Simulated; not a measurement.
# Rh2LaSi2, PBE: a self-consistent calculation at fixed positions

Program: an electronic-structure code (development build), plane waves with its own PAW datasets. The cell is a known structure type with other elements put in, then strained and with its atoms displaced. It was generated, and needn't be a real material.

## Input

Lengths are in Å, energies in eV and positions fractional. Keys for the starting density, mixing and convergence are left out.

```yaml
crystal:
  lattice:
    - [-0.028057, 4.329924, 0.119404]
    - [3.787452, -0.028057, -0.026003]
    - [1.911711, 2.00393, -5.13522]
  atoms:
    - { symbol: Rh, position: [0.741602, 0.255648, 0.501427] }
    - { symbol: Rh, position: [0.241143, 0.746055, 0.50979] }
    - { symbol: La, position: [0.015643, 0.992685, 0.987224] }
    - { symbol: Si, position: [0.376349, 0.320656, 0.257991] }
    - { symbol: Si, position: [0.604862, 0.658934, 0.740814] }
kpoints:
  mp_grid: { grid: [5, 5, 4], shift: [0.0, 0.5, 0.5] }
magnetization:
  spin_polarized: false
scf:
  occupations: { method: fermi_dirac }
  lower_state_search: "off"
hamiltonian:
  pseudopotentials: { kind: paw }
  xc: pbe
basis:
  ecutwfc: 420
```

## Result

- Free energy: -20331.8346 eV per cell, -4066.3669 eV per atom (its zero depends on the PAW datasets)
- Energy extrapolated to zero smearing: -20331.7963 eV per cell
- Valence electrons: 53
- k-points at the start of the run: 50
- Spin: not polarised

Electrons near each atom are the smooth valence density's integral over a sphere (radii in Å: Rh 1.40, La 1.40, Si 1.40). The spheres may overlap, only waves up to 11 Å⁻¹ are summed, and the values aren't ionic charges.

| Atom | Electrons |
|---|---|
| Rh 1 | 16.64 |
| Rh 2 | 16.68 |
| La 3 | 8.30 |
| Si 4 | 3.97 |
| Si 5 | 4.04 |

Long-wave Fourier components of the smooth valence density, as its integral over the cell times exp(-iG·r), in electrons:

| h k l | d, Å | Re | Im |
|---|---|---|---|
| 0 0 1 | 5.176 | -21.6 | 1.63 |
| 1 0 0 | 4.072 | 3.06 | -0.80 |
| 1 0 1 | 3.913 | 4.15 | -0.26 |
| 0 1 1 | 3.571 | 2.49 | 0.47 |
| 0 1 0 | 3.542 | 2.94 | 0.15 |
| 1 -1 0 | 2.868 | -15.2 | -1.77 |
| 1 1 1 | 2.830 | -15.1 | 0.08 |
| 1 0 -1 | 2.774 | 4.12 | -0.59 |
| 1 0 2 | 2.627 | 3.27 | 0.28 |
| 0 0 2 | 2.588 | 20.1 | -0.85 |
| 0 1 2 | 2.567 | 3.97 | 0.62 |
| 1 -1 -1 | 2.559 | 21.5 | 1.11 |
| 0 1 -1 | 2.535 | 4.84 | 0.00 |
| 1 1 0 | 2.512 | 20.5 | 0.69 |

This state isn't known to be the ground state.
